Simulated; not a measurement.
# Pr3In3Au3, PBE: a self-consistent calculation at fixed positions

Program: an electronic-structure code (development build), plane waves with its own PAW datasets. The cell is a known structure type with other elements put in, then strained and with its atoms displaced. It was generated, and needn't be a real material.

## Input

Lengths are in Å, energies in eV and positions fractional. Keys for the starting density, mixing and convergence are left out.

```yaml
crystal:
  lattice:
    - [3.726699, 6.497648, 0.019896]
    - [-3.897777, 6.59642, -0.021253]
    - [0.02089, -0.000398, 3.792974]
  atoms:
    - { symbol: Pr, position: [0.584459, 0.420793, 0.48384], spin: 2.0 }
    - { symbol: Pr, position: [0.420258, 0.00487, 0.491769], spin: 2.0 }
    - { symbol: Pr, position: [0.01513, 0.57118, 0.50865], spin: 2.0 }
    - { symbol: In, position: [0.251641, 0.759998, 0.995849] }
    - { symbol: In, position: [0.751221, 0.004649, 0.008759] }
    - { symbol: In, position: [0.003199, 0.245555, 0.998444] }
    - { symbol: Au, position: [0.009711, 0.003386, 0.50026] }
    - { symbol: Au, position: [0.326136, 0.334026, 0.987681] }
    - { symbol: Au, position: [0.650678, 0.674314, 0.009249] }
kpoints:
  mp_grid: { grid: [3, 3, 5], shift: [0.5, 0.0, 0.0] }
magnetization:
  spin_polarized: true
scf:
  occupations: { method: fermi_dirac }
hamiltonian:
  pseudopotentials: { kind: paw }
  xc: pbe
basis:
  ecutwfc: 420
```

## Result

- Free energy: -77049.4867 eV per cell, -8561.0541 eV per atom (its zero depends on the PAW datasets)
- Energy extrapolated to zero smearing: -77049.2063 eV per cell
- Valence electrons: 135
- k-points at the start of the run: 23
- Spin: collinear
- Total spin moment of the cell: about 6.6 μB

Electrons near each atom are the smooth valence density's integral over a sphere (radii in Å: Pr 1.40, In 1.40, Au 1.40). The spheres may overlap, only waves up to 11 Å⁻¹ are summed, and the values aren't ionic charges. The spin moments are the program's own, from other spheres that don't overlap.

| Atom | Electrons | Spin moment, μB |
|---|---|---|
| Pr 1 | 10.58 | 2.06 |
| Pr 2 | 10.61 | 2.03 |
| Pr 3 | 10.58 | 2.06 |
| In 4 | 11.76 | 0.00 |
| In 5 | 11.70 | -0.01 |
| In 6 | 11.77 | 0.00 |
| Au 7 | 18.20 | 0.00 |
| Au 8 | 18.12 | -0.01 |
| Au 9 | 18.08 | -0.01 |

Long-wave Fourier components of the smooth valence density, as its integral over the cell times exp(-iG·r), in electrons:

| h k l | d, Å | Re | Im |
|---|---|---|---|
| 0 1 0 | 6.663 | 4.76 | -1.09 |
| 1 1 0 | 6.545 | 4.02 | -2.71 |
| 1 0 0 | 6.514 | 2.63 | -3.29 |
| 1 2 0 | 3.830 | 25.1 | 4.06 |
| 1 -1 0 | 3.811 | 23.1 | 7.10 |
| 0 0 1 | 3.793 | 18.7 | -0.63 |
| 2 1 0 | 3.745 | 23.2 | -1.81 |
| 0 2 0 | 3.331 | 4.86 | 0.26 |
| 0 1 -1 | 3.310 | -11.9 | 1.48 |
| 1 0 1 | 3.291 | -10.6 | 1.40 |
| 0 1 1 | 3.283 | -10.1 | 0.18 |
| 1 1 1 | 3.282 | -13.1 | -0.98 |
| 1 1 -1 | 3.282 | -10.5 | 0.26 |
| 2 2 0 | 3.273 | 4.37 | -4.88 |

This state isn't known to be the ground state. An open f shell has many self-consistent states, and a run often ends in a higher one.
